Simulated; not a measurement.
# CdPd, r2SCAN: a self-consistent calculation at fixed positions

Program: an electronic-structure code (development build), plane waves with its own PAW datasets. The cell matches entry 1524979 of the Crystallography Open Database, at 1.021 times its volume per atom.

## Input

Lengths are in Å, energies in eV and positions fractional. Keys for the starting density, mixing and convergence are left out.

```yaml
crystal:
  lattice:
    - [3.04898957, 0.0, 0.0]
    - [0.0, 3.04898957, 0.0]
    - [0.0, 0.0, 3.65665251]
  atoms:
    - { symbol: Cd, position: [0.0, 0.0, 0.0] }
    - { symbol: Pd, position: [0.5, 0.5, 0.5] }
kpoints:
  mp_grid: { grid: [6, 6, 5], shift: [0.0, 0.0, 0.5] }
magnetization:
  spin_polarized: false
scf:
  occupations: { method: fermi_dirac }
  lower_state_search: "off"
hamiltonian:
  pseudopotentials: { kind: paw }
  xc: r2scan
basis:
  ecutwfc: 500
```

## Result

- Free energy: -15254.8421 eV per cell, -7627.4210 eV per atom (its zero depends on the PAW datasets)
- Energy extrapolated to zero smearing: -15254.8323 eV per cell
- Valence electrons: 38
- k-points at the start of the run: 30
- Spin: not polarised

Electrons near each atom are the smooth valence density's integral over a sphere (radii in Å: Cd 1.40, Pd 1.40). The spheres may overlap, only waves up to 11 Å⁻¹ are summed, and the values aren't ionic charges.

| Atom | Electrons |
|---|---|
| Cd 1 | 18.89 |
| Pd 2 | 17.31 |

Long-wave Fourier components of the smooth valence density, as its integral over the cell times exp(-iG·r), in electrons:

| h k l | d, Å | Re | Im |
|---|---|---|---|
| 0 0 1 | 3.657 | 1.72 | 0.00 |
| 0 1 0 | 3.049 | 1.78 | 0.00 |
| 1 0 0 | 3.049 | 1.78 | 0.00 |
| 0 1 1 | 2.342 | 20.1 | 0.00 |
| 0 1 -1 | 2.342 | 20.1 | 0.00 |
| 1 0 1 | 2.342 | 20.1 | 0.00 |
| 1 0 -1 | 2.342 | 20.1 | 0.00 |
| 1 1 0 | 2.156 | 18.4 | 0.00 |
| 1 -1 0 | 2.156 | 18.4 | 0.00 |
| 1 1 1 | 1.857 | 1.81 | 0.00 |
| 1 1 -1 | 1.857 | 1.81 | 0.00 |
| 1 -1 1 | 1.857 | 1.81 | 0.00 |
| 1 -1 -1 | 1.857 | 1.81 | 0.00 |
| 0 0 2 | 1.828 | 14.6 | 0.00 |

This state isn't known to be the ground state.
